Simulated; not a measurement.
# Ir2Ba8Li2, PBE: a self-consistent calculation at fixed positions

Program: an electronic-structure code (development build), plane waves with its own PAW datasets. The cell is a known structure type with other elements put in, then strained and with its atoms displaced. It was generated, and needn't be a real material.

## Input

Lengths are in Å, energies in eV and positions fractional. Keys for the starting density, mixing and convergence are left out.

```yaml
crystal:
  lattice:
    - [0.069808, 7.332423, -0.008758]
    - [7.286407, 0.069808, -0.063639]
    - [3.732826, 3.708646, -6.303815]
  atoms:
    - { symbol: Ir, position: [0.251876, 0.255537, 0.499128] }
    - { symbol: Ir, position: [0.739803, 0.731911, 0.504804] }
    - { symbol: Ba, position: [0.706044, 0.524603, 0.273114] }
    - { symbol: Ba, position: [0.524544, 0.019996, 0.268912] }
    - { symbol: Ba, position: [0.028185, 0.200603, 0.269615] }
    - { symbol: Ba, position: [0.201159, 0.680993, 0.281152] }
    - { symbol: Ba, position: [0.796525, 0.291552, 0.724446] }
    - { symbol: Ba, position: [0.967628, 0.774861, 0.752197] }
    - { symbol: Ba, position: [0.487613, 0.976237, 0.714529] }
    - { symbol: Ba, position: [0.288779, 0.460722, 0.73658] }
    - { symbol: Li, position: [0.008227, 0.01213, 0.995143] }
    - { symbol: Li, position: [0.507363, 0.502279, 0.996299] }
kpoints:
  mp_grid: { grid: [3, 3, 3], shift: [0.0, 0.5, 0.0] }
magnetization:
  spin_polarized: false
scf:
  occupations: { method: fermi_dirac }
  lower_state_search: "off"
hamiltonian:
  pseudopotentials: { kind: paw }
  xc: pbe
basis:
  ecutwfc: 420
```

## Result

- Free energy: -71872.0419 eV per cell, -5989.3368 eV per atom (its zero depends on the PAW datasets)
- Energy extrapolated to zero smearing: -71871.8373 eV per cell
- Valence electrons: 120
- k-points at the start of the run: 14
- Spin: not polarised

Electrons near each atom are the smooth valence density's integral over a sphere (radii in Å: Ir 1.40, Ba 1.40, Li 1.40). The spheres may overlap, only waves up to 11 Å⁻¹ are summed, and the values aren't ionic charges.

| Atom | Electrons |
|---|---|
| Ir 1 | 16.00 |
| Ir 2 | 15.98 |
| Ba 3 | 7.58 |
| Ba 4 | 7.54 |
| Ba 5 | 7.54 |
| Ba 6 | 7.57 |
| Ba 7 | 7.57 |
| Ba 8 | 7.53 |
| Ba 9 | 7.55 |
| Ba 10 | 7.57 |
| Li 11 | 2.70 |
| Li 12 | 2.71 |

Long-wave Fourier components of the smooth valence density, as its integral over the cell times exp(-iG·r), in electrons:

| h k l | d, Å | Re | Im |
|---|---|---|---|
| 0 1 1 | 6.346 | 1.82 | 0.59 |
| 1 0 1 | 6.334 | 1.20 | 0.22 |
| 1 0 0 | 6.322 | -0.73 | 0.71 |
| 0 0 1 | 6.267 | -32.7 | 0.53 |
| 0 1 0 | 6.251 | -3.74 | -0.92 |
| 1 1 1 | 5.217 | 18.0 | 1.07 |
| 1 -1 0 | 5.119 | 18.1 | 0.80 |
| 1 1 2 | 4.038 | -19.9 | -1.16 |
| 1 -1 -1 | 3.986 | -18.5 | -0.43 |
| 1 1 0 | 3.982 | -21.4 | -0.94 |
| 1 -1 1 | 3.944 | -17.5 | -0.11 |
| 2 0 1 | 3.666 | 12.7 | 0.93 |
| 0 1 2 | 3.652 | -1.89 | -1.13 |
| 0 2 1 | 3.642 | 10.8 | -0.30 |

This state isn't known to be the ground state.
